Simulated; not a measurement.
# Au4Se8Na4, PBEsol: a self-consistent calculation at fixed positions

Program: an electronic-structure code (development build), plane waves with its own PAW datasets. The cell is strained, with displaced atoms. It was generated, and needn't be a real material.

## Input

Lengths are in Å, energies in eV and positions fractional. Keys for the starting density, mixing and convergence are left out.

```yaml
crystal:
  lattice:
    - [6.99564, 0.026003, -0.112605]
    - [0.031147, 8.366791, 0.019536]
    - [-1.872033, 0.008566, 6.74588]
  atoms:
    - { symbol: Au, position: [0.262181, 0.662232, 0.037876] }
    - { symbol: Au, position: [0.790935, 0.141575, 0.524998] }
    - { symbol: Au, position: [0.797003, 0.375282, 0.028058] }
    - { symbol: Au, position: [0.201251, 0.870952, 0.490881] }
    - { symbol: Se, position: [0.415195, 0.813346, 0.270573] }
    - { symbol: Se, position: [0.600663, 0.319917, 0.253325] }
    - { symbol: Se, position: [0.640421, 0.174485, 0.782573] }
    - { symbol: Se, position: [0.434527, 0.667642, 0.743183] }
    - { symbol: Na, position: [0.336654, 0.37886, 0.498032] }
    - { symbol: Na, position: [0.710217, 0.871295, 0.981086] }
    - { symbol: Na, position: [0.711292, 0.646325, 0.544945] }
    - { symbol: Na, position: [0.286836, 0.129039, 0.988954] }
    - { symbol: Se, position: [0.004406, 0.567999, 0.25371] }
    - { symbol: Se, position: [0.022942, 0.09119, 0.26782] }
    - { symbol: Se, position: [0.013682, 0.390976, 0.788797] }
    - { symbol: Se, position: [0.910277, 0.931286, 0.715934] }
kpoints:
  mp_grid: { grid: [3, 2, 3], shift: [0.0, 0.5, 0.0] }
magnetization:
  spin_polarized: false
scf:
  occupations: { method: fermi_dirac }
  lower_state_search: "off"
hamiltonian:
  pseudopotentials: { kind: paw }
  xc: pbesol
basis:
  ecutwfc: 420
```

## Result

- Free energy: -101328.7960 eV per cell, -6333.0497 eV per atom (its zero depends on the PAW datasets)
- Energy extrapolated to zero smearing: -101328.7319 eV per cell
- Valence electrons: 240
- k-points at the start of the run: 9
- Spin: not polarised

Electrons near each atom are the smooth valence density's integral over a sphere (radii in Å: Au 1.40, Se 1.40, Na 1.40). The spheres may overlap, only waves up to 11 Å⁻¹ are summed, and the values aren't ionic charges.

| Atom | Electrons |
|---|---|
| Au 1 | 18.02 |
| Au 2 | 18.13 |
| Au 3 | 18.01 |
| Au 4 | 17.81 |
| Se 5 | 15.50 |
| Se 6 | 15.12 |
| Se 7 | 15.20 |
| Se 8 | 14.96 |
| Na 9 | 8.24 |
| Na 10 | 8.32 |
| Na 11 | 8.33 |
| Na 12 | 8.22 |
| Se 13 | 14.91 |
| Se 14 | 14.92 |
| Se 15 | 14.86 |
| Se 16 | 15.22 |

Long-wave Fourier components of the smooth valence density, as the integral over the cell of the density times exp(-iG·r), in electrons:

| h k l | d, Å | Re | Im |
|---|---|---|---|
| 0 1 0 | 8.367 | 1.74 | -2.64 |
| 0 0 1 | 6.715 | -1.68 | -2.46 |
| 1 0 0 | 6.711 | 12.0 | 11.1 |
| 1 0 -1 | 5.605 | 15.7 | 2.36 |
| 1 1 0 | 5.256 | 55.2 | -7.67 |
| 0 1 1 | 5.249 | -21.5 | 2.56 |
| 0 1 -1 | 5.225 | -27.2 | -12.4 |
| 1 -1 0 | 5.213 | -42.9 | 17.2 |
| 1 1 -1 | 4.663 | -1.26 | -1.88 |
| 1 -1 -1 | 4.650 | 5.22 | -9.32 |
| 1 0 1 | 4.191 | -21.1 | -1.47 |
| 0 2 0 | 4.183 | -19.1 | 0.73 |
| 1 1 1 | 3.759 | -33.6 | -10.6 |
| 1 -1 1 | 3.735 | -45.5 | 14.5 |

This state isn't known to be the ground state.
